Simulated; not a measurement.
# BeN, r2SCAN: a self-consistent calculation at fixed positions

Program: an electronic-structure code (development build), plane waves with its own PAW datasets. The cell is a known structure type with other elements put in, then strained and with its atoms displaced. It was generated, and needn't be a real material.

## Input

Lengths are in Å, energies in eV and positions fractional. Keys for the starting density, mixing and convergence are left out.

```yaml
crystal:
  lattice:
    - [2.502752, 0.035829, -0.125266]
    - [0.035829, 2.567454, 0.046415]
    - [-0.125266, 0.046415, 2.562668]
  atoms:
    - { symbol: Be, position: [0.098315, 0.961678, 0.086801] }
    - { symbol: "N", position: [0.549707, 0.471545, 0.465163] }
kpoints:
  mp_grid: { grid: [7, 7, 7], shift: [0.0, 0.5, 0.5] }
magnetization:
  spin_polarized: false
scf:
  occupations: { method: fermi_dirac }
  lower_state_search: "off"
hamiltonian:
  pseudopotentials: { kind: paw }
  xc: r2scan
basis:
  ecutwfc: 500
```

## Result

- Free energy: -476.4710 eV per cell, -238.2355 eV per atom (its zero depends on the PAW datasets)
- Energy extrapolated to zero smearing: -476.4570 eV per cell
- Valence electrons: 7
- k-points at the start of the run: 172
- Spin: not polarised

Electrons near each atom are the smooth valence density's integral over a sphere (radii in Å: Be 1.31, N 1.02). The spheres may overlap, only waves up to 11 Å⁻¹ are summed, and the values aren't ionic charges.

| Atom | Electrons |
|---|---|
| Be 1 | 2.02 |
| N 2 | 4.68 |

Long-wave Fourier components of the smooth valence density, as its integral over the cell times exp(-iG·r), in electrons:

| h k l | d, Å | Re | Im |
|---|---|---|---|
| 0 1 0 | 2.565 | -2.66 | -0.45 |
| 0 0 1 | 2.552 | -2.67 | -0.84 |
| 1 0 0 | 2.493 | -2.56 | 0.72 |
| 1 0 -1 | 1.879 | 1.58 | -0.91 |
| 0 1 1 | 1.845 | 1.55 | 0.63 |
| 1 1 0 | 1.816 | 1.59 | -0.22 |
| 0 1 -1 | 1.775 | 1.47 | -0.06 |
| 1 -1 0 | 1.761 | 1.26 | -0.68 |
| 1 0 1 | 1.701 | 1.28 | -0.09 |
| 1 -1 -1 | 1.519 | -0.85 | 0.69 |
| 1 1 -1 | 1.512 | -1.02 | 0.35 |
| 1 1 1 | 1.449 | -0.91 | -0.03 |
| 1 -1 1 | 1.388 | -0.71 | 0.26 |
| 0 2 0 | 1.283 | 0.43 | 0.16 |

This state isn't known to be the ground state.
